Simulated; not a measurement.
# Cu2Rh2S4, r2SCAN: a self-consistent calculation at fixed positions

Program: an electronic-structure code (development build), plane waves with its own PAW datasets. The cell is a known structure type with other elements put in, at an estimated volume. It was generated, and needn't be a real material.

## Input

Lengths are in Å, energies in eV and positions fractional. Keys for the starting density, mixing and convergence are left out.

```yaml
crystal:
  lattice:
    - [0.0, 5.24899655, 0.0]
    - [5.24899655, 0.0, 0.0]
    - [2.62449827, 2.62449827, -5.15884263]
  atoms:
    - { symbol: Cu, position: [0.0, 0.0, 0.0] }
    - { symbol: Cu, position: [0.75, 0.25, 0.5] }
    - { symbol: Rh, position: [0.5, 0.5, 0.0] }
    - { symbol: Rh, position: [0.25, 0.75, 0.5] }
    - { symbol: S, position: [0.375, 0.395, 0.75] }
    - { symbol: S, position: [0.605, 0.125, 0.25] }
    - { symbol: S, position: [0.875, 0.855, 0.75] }
    - { symbol: S, position: [0.145, 0.625, 0.25] }
kpoints:
  mp_grid: { grid: [4, 4, 4], shift: [0.0, 0.0, 0.5] }
magnetization:
  spin_polarized: true
scf:
  occupations: { method: fermi_dirac }
hamiltonian:
  pseudopotentials: { kind: paw }
  xc: r2scan
basis:
  ecutwfc: 500
```

## Result

- Free energy: -29718.4527 eV per cell, -3714.8066 eV per atom (its zero depends on the PAW datasets)
- Energy extrapolated to zero smearing: -29718.3548 eV per cell
- Valence electrons: 96
- k-points at the start of the run: 11
- Spin: collinear, with every site's spin moment under 0.01 μB

Electrons near each atom are the smooth valence density's integral over a sphere (radii in Å: Cu 1.40, Rh 1.40, S 1.32). The spheres may overlap, only waves up to 11 Å⁻¹ are summed, and the values aren't ionic charges.

| Atom | Electrons |
|---|---|
| Cu 1 | 18.67 |
| Cu 2 | 18.67 |
| Rh 3 | 16.80 |
| Rh 4 | 16.80 |
| S 5 | 5.69 |
| S 6 | 5.69 |
| S 7 | 5.69 |
| S 8 | 5.69 |

Long-wave Fourier components of the smooth valence density, as its integral over the cell times exp(-iG·r), in electrons:

| h k l | d, Å | Re | Im |
|---|---|---|---|
| 0 1 0 | 4.678 | 2.25 | -2.25 |
| 0 1 1 | 4.678 | 2.25 | 2.25 |
| 1 0 0 | 4.678 | 2.25 | 2.25 |
| 1 0 1 | 4.678 | 2.25 | -2.25 |
| 1 1 0 | 3.013 | 50.5 | 10.3 |
| 1 1 2 | 3.013 | 50.5 | -10.3 |
| 1 -1 1 | 3.013 | 50.5 | 10.3 |
| 1 -1 -1 | 3.013 | 50.5 | -10.3 |
| 0 1 2 | 2.877 | 4.45 | -4.45 |
| 0 1 -1 | 2.877 | 4.45 | 4.45 |
| 1 0 2 | 2.877 | 4.45 | 4.45 |
| 1 0 -1 | 2.877 | 4.45 | -4.45 |
| 0 2 1 | 2.624 | 38.4 | 0.00 |
| 2 0 1 | 2.624 | 38.4 | 0.00 |

This state isn't known to be the ground state.
